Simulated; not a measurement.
# Pb2I2Se2, PBE: a self-consistent calculation at fixed positions

Program: an electronic-structure code (development build), plane waves with its own PAW datasets. The cell is a known structure type with other elements put in, then strained and with its atoms displaced. It was generated, and needn't be a real material.

## Input

Lengths are in Å, energies in eV and positions fractional. Keys for the starting density, mixing and convergence are left out.

```yaml
crystal:
  lattice:
    - [4.342157, 0.002409, -0.007796]
    - [0.002409, 4.320492, -0.001206]
    - [-0.01619, -0.002504, 9.00651]
  atoms:
    - { symbol: Pb, position: [0.209675, 0.310082, 0.195365] }
    - { symbol: Pb, position: [0.748726, 0.722811, 0.831739] }
    - { symbol: I, position: [0.284132, 0.290402, 0.633256] }
    - { symbol: I, position: [0.719891, 0.727831, 0.368347] }
    - { symbol: Se, position: [0.661382, 0.087235, 0.995807] }
    - { symbol: Se, position: [0.29546, 0.655794, 0.033446] }
kpoints:
  mp_grid: { grid: [4, 4, 2], shift: [0.5, 0.0, 0.5] }
magnetization:
  spin_polarized: false
scf:
  occupations: { method: fermi_dirac }
  lower_state_search: "off"
hamiltonian:
  pseudopotentials: { kind: paw }
  xc: pbe
basis:
  ecutwfc: 420
```

## Result

- Free energy: -49771.7924 eV per cell, -8295.2987 eV per atom (its zero depends on the PAW datasets)
- Energy extrapolated to zero smearing: -49771.7393 eV per cell
- Valence electrons: 94
- k-points at the start of the run: 16
- Spin: not polarised

Electrons near each atom are the smooth valence density's integral over a sphere (radii in Å: Pb 1.40, I 1.40, Se 1.40). The spheres may overlap, only waves up to 11 Å⁻¹ are summed, and the values aren't ionic charges.

| Atom | Electrons |
|---|---|
| Pb 1 | 12.34 |
| Pb 2 | 12.26 |
| I 3 | 15.05 |
| I 4 | 15.07 |
| Se 5 | 15.45 |
| Se 6 | 15.63 |

Long-wave Fourier components of the smooth valence density, as its integral over the cell times exp(-iG·r), in electrons:

| h k l | d, Å | Re | Im |
|---|---|---|---|
| 0 0 1 | 9.007 | 19.2 | -3.55 |
| 0 0 2 | 4.503 | 9.62 | -2.44 |
| 1 0 0 | 4.342 | -13.3 | -1.08 |
| 0 1 0 | 4.321 | -6.54 | 4.81 |
| 1 0 -1 | 3.917 | -4.43 | 2.24 |
| 1 0 1 | 3.906 | -7.64 | -1.67 |
| 0 1 -1 | 3.896 | 1.13 | 2.52 |
| 0 1 1 | 3.895 | 9.12 | 7.42 |
| 1 0 -2 | 3.131 | 26.9 | 1.75 |
| 1 0 2 | 3.120 | -46.4 | 1.59 |
| 0 1 -2 | 3.119 | 34.4 | -0.39 |
| 0 1 2 | 3.117 | -20.2 | 9.33 |
| 1 1 0 | 3.064 | -23.5 | 15.3 |
| 1 -1 0 | 3.061 | 17.3 | 17.5 |

This state isn't known to be the ground state.
